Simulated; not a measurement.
# Bi2Cm2, PBE: a self-consistent calculation at fixed positions

Program: an electronic-structure code (development build), plane waves with its own PAW datasets. The cell is strained, with displaced atoms. It was generated, and needn't be a real material.

## Input

Lengths are in Å, energies in eV and positions fractional. Keys for the starting density, mixing and convergence are left out.

```yaml
crystal:
  lattice:
    - [-3.18391, 6.379568, 3.071027]
    - [3.219224, -0.042397, 3.191135]
    - [3.200915, 3.210331, -0.024088]
  atoms:
    - { symbol: Bi, position: [0.993336, 0.008747, 0.996656] }
    - { symbol: Bi, position: [0.499445, 0.483621, 0.002097] }
    - { symbol: Cm, position: [0.243373, 0.759071, 0.492571] }
    - { symbol: Cm, position: [0.752278, 0.268315, 0.475275] }
kpoints:
  mp_grid: { grid: [3, 5, 5], shift: [0.5, 0.5, 0.5] }
magnetization:
  spin_polarized: true
scf:
  occupations: { method: fermi_dirac }
hamiltonian:
  pseudopotentials: { kind: paw }
  xc: pbe
basis:
  ecutwfc: 420
```

## Result

- Free energy: -57184.5755 eV per cell, -14296.1439 eV per atom (its zero depends on the PAW datasets)
- Energy extrapolated to zero smearing: -57184.5525 eV per cell
- Valence electrons: 66
- k-points at the start of the run: 38
- Spin: collinear
- Total spin moment of the cell: about 13.9 μB

Electrons near each atom are the smooth valence density's integral over a sphere (radii in Å: Bi 1.40, Cm 1.40). The spheres may overlap, only waves up to 11 Å⁻¹ are summed, and the values aren't ionic charges. The spin moments are the program's own, from other spheres that don't overlap.

| Atom | Electrons | Spin moment, μB |
|---|---|---|
| Bi 1 | 13.10 | -0.07 |
| Bi 2 | 13.06 | -0.07 |
| Cm 3 | 15.31 | 6.75 |
| Cm 4 | 15.33 | 6.74 |

Long-wave Fourier components of the smooth valence density, as its integral over the cell times exp(-iG·r), in electrons:

| h k l | d, Å | Re | Im |
|---|---|---|---|
| 1 0 0 | 7.286 | 0.86 | 0.53 |
| 1 0 1 | 3.890 | 0.61 | 0.80 |
| 0 1 0 | 3.873 | -0.65 | -1.54 |
| 0 1 1 | 3.861 | -0.56 | -1.25 |
| 1 -1 0 | 3.736 | -3.53 | -2.33 |
| 0 0 1 | 3.707 | -3.39 | -2.25 |
| 1 1 1 | 3.670 | -3.58 | 0.32 |
| 2 0 0 | 3.643 | -3.52 | 0.25 |
| 2 0 1 | 3.210 | 37.1 | 3.44 |
| 1 -1 -1 | 3.201 | 37.1 | -0.11 |
| 1 1 0 | 3.172 | 36.8 | -0.67 |
| 2 -1 0 | 2.958 | -0.54 | 1.77 |
| 1 0 -1 | 2.922 | -1.53 | 0.16 |
| 2 1 1 | 2.898 | -0.53 | -0.39 |

This state isn't known to be the ground state. An open f shell has many self-consistent states, and a run often ends in a higher one.
